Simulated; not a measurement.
# Si2Pt2Th, r2SCAN: a self-consistent calculation at fixed positions

Program: an electronic-structure code (development build), plane waves with its own PAW datasets. The cell is strained, with displaced atoms. It was generated, and needn't be a real material.

## Input

Lengths are in Å, energies in eV and positions fractional. Keys for the starting density, mixing and convergence are left out.

```yaml
crystal:
  lattice:
    - [-0.051389, 4.305321, -0.00275]
    - [4.348408, -0.051389, 0.030927]
    - [2.112952, 2.130128, -4.904958]
  atoms:
    - { symbol: Si, position: [0.353749, 0.376606, 0.25894] }
    - { symbol: Si, position: [0.65893, 0.639459, 0.735471] }
    - { symbol: Pt, position: [0.752306, 0.269862, 0.50682] }
    - { symbol: Pt, position: [0.23776, 0.753237, 0.512352] }
    - { symbol: Th, position: [0.021784, 0.996587, 0.992928] }
kpoints:
  mp_grid: { grid: [5, 5, 4], shift: [0.5, 0.5, 0.5] }
magnetization:
  spin_polarized: false
scf:
  occupations: { method: cold, width: 0.087 }
  lower_state_search: "off"
hamiltonian:
  pseudopotentials: { kind: paw }
  xc: r2scan
basis:
  ecutwfc: 500
```

## Result

- Free energy: -39601.3111 eV per cell, -7920.2622 eV per atom (its zero depends on the PAW datasets)
- Energy extrapolated to zero smearing: -39601.3109 eV per cell
- Valence electrons: 56
- k-points at the start of the run: 50
- Spin: not polarised

Electrons near each atom are the smooth valence density's integral over a sphere (radii in Å: Si 1.40, Pt 1.40, Th 1.40). The spheres may overlap, only waves up to 11 Å⁻¹ are summed, and the values aren't ionic charges.

| Atom | Electrons |
|---|---|
| Si 1 | 3.67 |
| Si 2 | 3.86 |
| Pt 3 | 17.30 |
| Pt 4 | 17.31 |
| Th 5 | 8.45 |

Long-wave Fourier components of the smooth valence density, as its integral over the cell times exp(-iG·r), in electrons:

| h k l | d, Å | Re | Im |
|---|---|---|---|
| 0 0 1 | 4.919 | -22.3 | 2.13 |
| 0 1 0 | 3.997 | 1.94 | 0.37 |
| 0 1 1 | 3.955 | 4.20 | 0.38 |
| 1 0 1 | 3.945 | 2.13 | -0.47 |
| 1 0 0 | 3.942 | 4.88 | -0.70 |
| 1 -1 0 | 3.096 | -16.1 | -2.98 |
| 1 1 1 | 3.023 | -15.9 | 1.81 |
| 0 1 -1 | 2.636 | 5.11 | -0.16 |
| 1 -1 1 | 2.633 | 21.8 | 0.55 |
| 1 0 2 | 2.610 | 3.73 | -0.15 |
| 1 0 -1 | 2.607 | 2.50 | -0.67 |
| 1 -1 -1 | 2.607 | 20.9 | 2.57 |
| 0 1 2 | 2.600 | 3.27 | 0.35 |
| 1 1 0 | 2.586 | 20.8 | -1.04 |

This state isn't known to be the ground state.
